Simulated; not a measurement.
# TbSi2Mn2, r2SCAN +U: a self-consistent calculation at fixed positions

Program: an electronic-structure code (development build), plane waves with its own PAW datasets. The cell is a known structure type with other elements put in, at an estimated volume. It was generated, and needn't be a real material.

## Input

Lengths are in Å, energies in eV and positions fractional. Keys for the starting density, mixing and convergence are left out.

```yaml
crystal:
  lattice:
    - [0.0, 4.1047992, 0.0]
    - [4.1047992, 0.0, 0.0]
    - [2.0523996, 2.0523996, -4.90212721]
  atoms:
    - { symbol: Tb, position: [0.0, 0.0, 0.0] }
    - { symbol: Si, position: [0.385, 0.385, 0.23] }
    - { symbol: Si, position: [0.615, 0.615, 0.77] }
    - { symbol: Mn, position: [0.75, 0.25, 0.5] }
    - { symbol: Mn, position: [0.25, 0.75, 0.5] }
kpoints:
  mp_grid: { grid: [5, 5, 4], shift: [0.0, 0.0, 0.0] }
magnetization:
  spin_polarized: false
scf:
  occupations: { method: fermi_dirac }
hamiltonian:
  pseudopotentials: { kind: paw }
  xc: r2scan
  hubbard:
    projectors: all-electron-ortho-atomic
    sites:
      - { species: Mn, l: d, u_eff: 5.27 }
      - { species: Tb, l: f, u_eff: 6.29 }
basis:
  ecutwfc: 500
```

## Result

- Free energy: -19028.6176 eV per cell, -3805.7235 eV per atom (its zero depends on the PAW datasets)
- Energy extrapolated to zero smearing: -19028.5914 eV per cell
- Valence electrons: 57
- k-points at the start of the run: 51 (the crystal's symmetry wasn't imposed)
- Spin: not polarised

Electrons near each atom are the smooth valence density's integral over a sphere (radii in Å: Tb 1.40, Si 1.40, Mn 1.40). The spheres may overlap, only waves up to 11 Å⁻¹ are summed, and the values aren't ionic charges.

| Atom | Electrons |
|---|---|
| Tb 1 | 16.71 |
| Si 2 | 3.80 |
| Si 3 | 3.80 |
| Mn 4 | 14.64 |
| Mn 5 | 14.64 |

Eigenvalues of the Hubbard occupation matrices (for one spin):

- Tb 1 4f: 0.01 0.01 0.01 1.00 1.00 1.00 1.00
- Mn 4 3d: 0.10 0.10 0.86 0.91 0.92
- Mn 5 3d: 0.10 0.10 0.86 0.91 0.92

Long-wave Fourier components of the smooth valence density, as its integral over the cell times exp(-iG·r), in electrons:

| h k l | d, Å | Re | Im |
|---|---|---|---|
| 0 0 1 | 4.902 | -9.96 | 0.00 |
| 0 1 0 | 3.786 | 10.7 | 0.00 |
| 0 1 1 | 3.786 | 10.6 | 0.00 |
| 1 0 0 | 3.786 | 10.6 | 0.00 |
| 1 0 1 | 3.786 | 10.6 | 0.00 |
| 1 1 1 | 2.902 | -7.28 | 0.00 |
| 1 -1 0 | 2.902 | -7.27 | 0.00 |
| 0 1 2 | 2.557 | 10.6 | 0.00 |
| 0 1 -1 | 2.557 | 10.6 | 0.00 |
| 1 0 2 | 2.557 | 10.7 | 0.00 |
| 1 0 -1 | 2.557 | 10.7 | 0.00 |
| 1 1 0 | 2.498 | 28.2 | 0.00 |
| 1 1 2 | 2.498 | 28.2 | 0.00 |
| 1 -1 1 | 2.498 | 28.2 | 0.00 |

This state isn't known to be the ground state.
